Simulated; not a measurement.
# O6Ho2H6, PBE: a self-consistent calculation at fixed positions

Program: an electronic-structure code (development build), plane waves with its own PAW datasets. The cell is strained, with displaced atoms. It was generated, and needn't be a real material.

## Input

Lengths are in Å, energies in eV and positions fractional. Keys for the starting density, mixing and convergence are left out.

```yaml
crystal:
  lattice:
    - [5.884701, -0.000548, -0.030804]
    - [-2.942825, 5.554017, -0.011279]
    - [-0.017466, -0.017469, 3.654778]
  atoms:
    - { symbol: O, position: [0.398275, 0.312156, 0.249503] }
    - { symbol: O, position: [0.085862, 0.393867, 0.751499] }
    - { symbol: O, position: [0.68833, 0.085164, 0.251087] }
    - { symbol: O, position: [0.605147, 0.688433, 0.749784] }
    - { symbol: O, position: [0.916376, 0.603424, 0.25431] }
    - { symbol: O, position: [0.311497, 0.914153, 0.748601] }
    - { symbol: Ho, position: [0.333976, 0.666922, 0.247174] }
    - { symbol: Ho, position: [0.664704, 0.329896, 0.752858] }
    - { symbol: H, position: [0.276455, 0.136685, 0.250726] }
    - { symbol: H, position: [0.139205, 0.277425, 0.747002] }
    - { symbol: H, position: [0.860761, 0.139088, 0.249198] }
    - { symbol: H, position: [0.722528, 0.860539, 0.749431] }
    - { symbol: H, position: [0.859804, 0.723876, 0.252964] }
    - { symbol: H, position: [0.137095, 0.859053, 0.748569] }
kpoints:
  mp_grid: { grid: [4, 3, 5], shift: [0.5, 0.0, 0.5] }
magnetization:
  spin_polarized: false
scf:
  occupations: { method: fermi_dirac }
  lower_state_search: "off"
hamiltonian:
  pseudopotentials: { kind: paw }
  xc: pbe
basis:
  ecutwfc: 420
```

## Result

- Free energy: -26142.5188 eV per cell, -1867.3228 eV per atom (its zero depends on the PAW datasets)
- Energy extrapolated to zero smearing: -26141.7914 eV per cell
- Valence electrons: 84
- k-points at the start of the run: 30
- Spin: not polarised

Electrons near each atom are the smooth valence density's integral over a sphere (radii in Å: O 0.95, Ho 1.40, H 0.66). The spheres may overlap, only waves up to 11 Å⁻¹ are summed, and the values aren't ionic charges.

| Atom | Electrons |
|---|---|
| O 1 | 5.84 |
| O 2 | 5.91 |
| O 3 | 5.91 |
| O 4 | 5.86 |
| O 5 | 5.87 |
| O 6 | 5.90 |
| Ho 7 | 18.88 |
| Ho 8 | 18.88 |
| H 9 | 0.99 |
| H 10 | 1.19 |
| H 11 | 1.24 |
| H 12 | 1.05 |
| H 13 | 1.09 |
| H 14 | 1.21 |

Long-wave Fourier components of the smooth valence density, as its integral over the cell times exp(-iG·r), in electrons:

| h k l | d, Å | Re | Im |
|---|---|---|---|
| 0 1 0 | 5.554 | -19.4 | -0.21 |
| 1 -1 0 | 5.200 | -19.5 | 0.10 |
| 1 0 0 | 5.199 | -19.7 | -0.04 |
| 0 0 1 | 3.655 | 0.35 | 0.01 |
| 1 -2 0 | 3.134 | 16.4 | -0.39 |
| 1 1 0 | 3.133 | 16.7 | 0.41 |
| 0 1 -1 | 3.066 | -15.9 | -0.40 |
| 0 1 1 | 3.039 | 15.3 | 0.13 |
| 1 0 -1 | 3.009 | 14.8 | -0.03 |
| 1 -1 -1 | 2.996 | -15.4 | 0.12 |
| 1 -1 1 | 2.984 | 15.0 | 0.19 |
| 1 0 1 | 2.971 | -15.3 | -0.13 |
| 2 -1 0 | 2.942 | 16.0 | 0.11 |
| 0 2 0 | 2.777 | -14.6 | -0.18 |

This state isn't known to be the ground state.
